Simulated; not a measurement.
# Os2Se6P2, r2SCAN: a self-consistent calculation at fixed positions

Program: an electronic-structure code (development build), plane waves with its own PAW datasets. The cell is a known structure type with other elements put in, then strained and with its atoms displaced. It was generated, and needn't be a real material.

## Input

Lengths are in Å, energies in eV and positions fractional. Keys for the starting density, mixing and convergence are left out.

```yaml
crystal:
  lattice:
    - [6.71622, 0.007281, -0.035947]
    - [-3.351804, 5.448109, 0.028459]
    - [-0.041988, -3.621769, 6.812503]
  atoms:
    - { symbol: Os, position: [0.152229, 0.341638, 0.503475] }
    - { symbol: Os, position: [0.853034, 0.673357, 0.496008] }
    - { symbol: Se, position: [0.406652, 0.148403, 0.231754] }
    - { symbol: Se, position: [0.100508, 0.523714, 0.261638] }
    - { symbol: Se, position: [0.791447, 0.886514, 0.268579] }
    - { symbol: Se, position: [0.583316, 0.860469, 0.746702] }
    - { symbol: Se, position: [0.893437, 0.477435, 0.769807] }
    - { symbol: Se, position: [0.26272, 0.167457, 0.769139] }
    - { symbol: P, position: [0.4561, 0.917762, 0.362822] }
    - { symbol: P, position: [0.545396, 0.082623, 0.634943] }
kpoints:
  mp_grid: { grid: [3, 4, 3], shift: [0.0, 0.5, 0.0] }
magnetization:
  spin_polarized: false
scf:
  occupations: { method: gaussian, width: 0.1875 }
  lower_state_search: "off"
hamiltonian:
  pseudopotentials: { kind: paw }
  xc: r2scan
basis:
  ecutwfc: 500
```

## Result

- Free energy: -57177.2510 eV per cell, -5717.7251 eV per atom (its zero depends on the PAW datasets)
- Energy extrapolated to zero smearing: -57177.2299 eV per cell
- Valence electrons: 138
- k-points at the start of the run: 18
- Spin: not polarised

Electrons near each atom are the smooth valence density's integral over a sphere (radii in Å: Os 1.40, Se 1.40, P 1.39). The spheres may overlap, only waves up to 11 Å⁻¹ are summed, and the values aren't ionic charges.

| Atom | Electrons |
|---|---|
| Os 1 | 14.47 |
| Os 2 | 14.36 |
| Se 3 | 14.95 |
| Se 4 | 15.08 |
| Se 5 | 14.98 |
| Se 6 | 15.21 |
| Se 7 | 15.07 |
| Se 8 | 14.91 |
| P 9 | 5.39 |
| P 10 | 5.72 |

Long-wave Fourier components of the smooth valence density, as its integral over the cell times exp(-iG·r), in electrons:

| h k l | d, Å | Re | Im |
|---|---|---|---|
| 0 0 1 | 6.819 | -31.5 | -0.01 |
| 1 -1 0 | 5.518 | -0.71 | -0.43 |
| 1 0 0 | 5.502 | 9.89 | -0.95 |
| 0 1 -1 | 5.263 | 2.57 | -2.10 |
| 1 0 -1 | 5.011 | -7.03 | 3.18 |
| 1 -1 1 | 4.964 | -4.61 | -6.57 |
| 0 1 0 | 4.819 | -0.22 | -2.68 |
| 1 -1 -1 | 3.832 | -7.82 | -3.62 |
| 1 0 1 | 3.800 | -15.2 | -7.04 |
| 0 1 -2 | 3.723 | -13.3 | 6.23 |
| 0 0 2 | 3.410 | -48.7 | 7.12 |
| 2 -1 0 | 3.358 | -6.50 | 0.84 |
| 1 0 -2 | 3.340 | 13.1 | -6.37 |
| 1 -1 2 | 3.309 | 10.6 | 1.31 |

This state isn't known to be the ground state.
